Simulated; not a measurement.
# KAg2PS4, PBE: a self-consistent calculation at fixed positions

Program: an electronic-structure code (development build), plane waves with its own PAW datasets. The cell matches entry 1509658 of the Crystallography Open Database, at 1.024 times its volume per atom.

## Input

Lengths are in Å, energies in eV and positions fractional. Keys for the starting density, mixing and convergence are left out.

```yaml
crystal:
  lattice:
    - [-3.350035, 3.350035, 4.117201]
    - [3.350035, -3.350035, 4.117201]
    - [3.350035, 3.350035, -4.117201]
  atoms:
    - { symbol: K, position: [0.5, 0.5, 0.0] }
    - { symbol: Ag, position: [0.75, 0.25, 0.5] }
    - { symbol: Ag, position: [0.25, 0.75, 0.5] }
    - { symbol: P, position: [0.0, 0.0, 0.0] }
    - { symbol: S, position: [0.32111, 0.32111, 0.36262] }
    - { symbol: S, position: [0.67889, 0.04151, 0.0] }
    - { symbol: S, position: [0.95849, 0.95849, 0.63738] }
    - { symbol: S, position: [0.04151, 0.67889, 0.0] }
kpoints:
  mp_grid: { grid: [4, 4, 4], shift: [0.0, 0.0, 0.0] }
magnetization:
  spin_polarized: false
scf:
  occupations: { method: fermi_dirac }
  lower_state_search: "off"
hamiltonian:
  pseudopotentials: { kind: paw }
  xc: pbe
basis:
  ecutwfc: 420
```

## Result

- Free energy: -21086.6865 eV per cell, -2635.8358 eV per atom (its zero depends on the PAW datasets)
- Energy extrapolated to zero smearing: -21086.6863 eV per cell
- Valence electrons: 76
- k-points at the start of the run: 13
- Spin: not polarised

Electrons near each atom are the smooth valence density's integral over a sphere (radii in Å: K 1.40, Ag 1.40, P 1.39, S 1.32). The spheres may overlap, only waves up to 11 Å⁻¹ are summed, and the values aren't ionic charges.

| Atom | Electrons |
|---|---|
| K 1 | 7.83 |
| Ag 2 | 17.97 |
| Ag 3 | 17.97 |
| P 4 | 5.45 |
| S 5 | 5.45 |
| S 6 | 5.45 |
| S 7 | 5.45 |
| S 8 | 5.45 |

Long-wave Fourier components of the smooth valence density, as its integral over the cell times exp(-iG·r), in electrons:

| h k l | d, Å | Re | Im |
|---|---|---|---|
| 1 0 -1 | 5.197 | 1.20 | 0.00 |
| 0 1 0 | 5.197 | 1.20 | 0.00 |
| 0 1 -1 | 5.197 | 1.20 | 0.00 |
| 1 0 0 | 5.197 | 1.20 | 0.00 |
| 1 -1 0 | 4.738 | -18.8 | 0.00 |
| 0 0 1 | 4.738 | -18.8 | 0.00 |
| 1 1 -1 | 4.117 | -23.9 | 0.00 |
| 1 -1 -1 | 3.350 | 26.7 | 0.00 |
| 1 -1 1 | 3.350 | 26.7 | 0.00 |
| 0 2 -1 | 3.108 | 32.4 | -9.00 |
| 1 1 0 | 3.108 | 32.4 | 9.00 |
| 1 1 -2 | 3.108 | 32.4 | 9.00 |
| 2 0 -1 | 3.108 | 32.4 | -9.00 |
| 2 -1 -1 | 2.816 | -4.99 | -5.09 |

This state isn't known to be the ground state.
